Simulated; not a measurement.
# P4In4, a composed functional: a self-consistent calculation at fixed positions

Program: an electronic-structure code (development build), plane waves with its own PAW datasets. The cell is a crystal's, with a point defect. It was generated, and needn't be a real material.

## Input

Lengths are in Å, energies in eV and positions fractional. Keys for the starting density, mixing and convergence are left out.

```yaml
crystal:
  lattice:
    - [-5.890306, 0.045789, 0.021708]
    - [-0.021708, -0.004518, 5.783371]
    - [2.88851, 6.070097, 2.876313]
  atoms:
    - { symbol: P, position: [0.891109, 0.121797, 0.25537] }
    - { symbol: P, position: [0.378034, 0.620969, 0.240072] }
    - { symbol: In, position: [0.631503, 0.861347, 0.753231] }
    - { symbol: P, position: [0.126915, 0.369347, 0.725913] }
    - { symbol: In, position: [0.972036, 0.02047, 0.984728] }
    - { symbol: In, position: [0.506429, 0.513843, 0.993634] }
    - { symbol: In, position: [0.742449, 0.747269, 0.515665] }
    - { symbol: P, position: [0.241826, 0.244236, 0.49551] }
kpoints:
  mp_grid: { grid: [4, 4, 3], shift: [0.5, 0.0, 0.5] }
magnetization:
  spin_polarized: false
scf:
  occupations: { method: fermi_dirac, width: 0.1287 }
  lower_state_search: "off"
hamiltonian:
  pseudopotentials: { kind: paw }
  xc: { exchange: { rpbe: 0.73, slater: 0.27 }, correlation: pbesol }
basis:
  ecutwfc: 420
```

## Result

- Free energy: -25232.0861 eV per cell, -3154.0108 eV per atom (its zero depends on the PAW datasets)
- Energy extrapolated to zero smearing: -25232.0419 eV per cell
- Valence electrons: 72
- k-points at the start of the run: 24
- Spin: not polarised

Electrons near each atom are the smooth valence density's integral over a sphere (radii in Å: P 1.39, In 1.40). The spheres may overlap, only waves up to 11 Å⁻¹ are summed, and the values aren't ionic charges.

| Atom | Electrons |
|---|---|
| P 1 | 4.43 |
| P 2 | 4.35 |
| In 3 | 11.95 |
| P 4 | 4.43 |
| In 5 | 11.62 |
| In 6 | 11.66 |
| In 7 | 11.66 |
| P 8 | 4.28 |

Long-wave Fourier components of the smooth valence density, as its integral over the cell times exp(-iG·r), in electrons:

| h k l | d, Å | Re | Im |
|---|---|---|---|
| 0 0 1 | 6.095 | 7.00 | 9.72 |
| 1 0 0 | 5.335 | -5.00 | 14.4 |
| 1 0 -1 | 5.272 | 6.17 | -0.01 |
| 0 1 0 | 5.228 | 4.28 | 12.1 |
| 0 1 1 | 5.222 | -6.34 | -1.61 |
| 1 1 0 | 4.142 | 0.05 | -2.32 |
| 1 -1 -1 | 4.111 | 13.1 | -0.21 |
| 1 1 1 | 3.441 | 27.8 | -14.9 |
| 1 -1 0 | 3.427 | 28.5 | 18.4 |
| 1 1 -1 | 3.410 | 27.0 | 14.9 |
| 1 -1 -2 | 3.390 | 24.8 | -12.5 |
| 1 0 1 | 3.369 | -6.12 | -7.99 |
| 0 1 -1 | 3.327 | 5.77 | -10.3 |
| 0 1 2 | 3.322 | -2.66 | 2.86 |

This state isn't known to be the ground state.
